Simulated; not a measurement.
# Rb2Mg2F8, r2SCAN: a self-consistent calculation at fixed positions

Program: an electronic-structure code (development build), plane waves with its own PAW datasets. The cell is a known structure type with other elements put in, at an estimated volume. It was generated, and needn't be a real material.

## Input

Lengths are in Å, energies in eV and positions fractional. Keys for the starting density, mixing and convergence are left out.

```yaml
crystal:
  lattice:
    - [5.099561, 0.0, 0.0]
    - [0.0, 5.099561, 0.0]
    - [0.0, 0.0, 6.251813]
  atoms:
    - { symbol: Rb, position: [0.0, 0.5, 0.5] }
    - { symbol: Rb, position: [0.5, 0.0, 0.5] }
    - { symbol: Mg, position: [0.0, 0.0, 0.0] }
    - { symbol: Mg, position: [0.5, 0.5, 0.0] }
    - { symbol: F, position: [0.237, 0.737, 0.0] }
    - { symbol: F, position: [0.263, 0.237, 0.0] }
    - { symbol: F, position: [0.763, 0.263, 0.0] }
    - { symbol: F, position: [0.737, 0.763, 0.0] }
    - { symbol: F, position: [0.0, 0.0, 0.273] }
    - { symbol: F, position: [0.5, 0.5, 0.727] }
    - { symbol: F, position: [0.0, 0.0, 0.727] }
    - { symbol: F, position: [0.5, 0.5, 0.273] }
kpoints:
  mp_grid: { grid: [4, 4, 3], shift: [0.5, 0.5, 0.5] }
magnetization:
  spin_polarized: false
scf:
  occupations: { method: cold, width: 0.02 }
  lower_state_search: "off"
hamiltonian:
  pseudopotentials: { kind: paw }
  xc: r2scan
basis:
  ecutwfc: 500
```

## Result

- Free energy: -16894.1189 eV per cell, -1407.8432 eV per atom (its zero depends on the PAW datasets)
- Energy extrapolated to zero smearing: -16894.1174 eV per cell
- Valence electrons: 94
- k-points at the start of the run: 6
- Spin: not polarised

Electrons near each atom are the smooth valence density's integral over a sphere (radii in Å: Rb 1.40, Mg 1.40, F 0.96). The spheres may overlap, only waves up to 11 Å⁻¹ are summed, and the values aren't ionic charges.

| Atom | Electrons |
|---|---|
| Rb 1 | 7.45 |
| Rb 2 | 7.45 |
| Mg 3 | 12.72 |
| Mg 4 | 12.72 |
| F 5 | 6.73 |
| F 6 | 6.73 |
| F 7 | 6.73 |
| F 8 | 6.73 |
| F 9 | 6.73 |
| F 10 | 6.73 |
| F 11 | 6.73 |
| F 12 | 6.73 |

Long-wave Fourier components of the smooth valence density, as its integral over the cell times exp(-iG·r), in electrons:

| h k l | d, Å | Re | Im |
|---|---|---|---|
| 0 0 1 | 6.252 | 26.3 | 0.00 |
| 1 1 0 | 3.606 | 28.9 | 0.00 |
| 1 -1 0 | 3.606 | 28.9 | 0.00 |
| 0 0 2 | 3.126 | 24.2 | 0.00 |
| 1 1 1 | 3.124 | 19.8 | 0.00 |
| 1 1 -1 | 3.124 | 19.8 | 0.00 |
| 1 -1 1 | 3.124 | 19.8 | 0.00 |
| 1 -1 -1 | 3.124 | 19.8 | 0.00 |
| 0 2 0 | 2.550 | 20.2 | 0.00 |
| 2 0 0 | 2.550 | 20.2 | 0.00 |
| 1 1 2 | 2.362 | -11.0 | 0.00 |
| 1 1 -2 | 2.362 | -11.0 | 0.00 |
| 1 -1 2 | 2.362 | -11.0 | 0.00 |
| 1 -1 -2 | 2.362 | -11.0 | 0.00 |

This state isn't known to be the ground state.
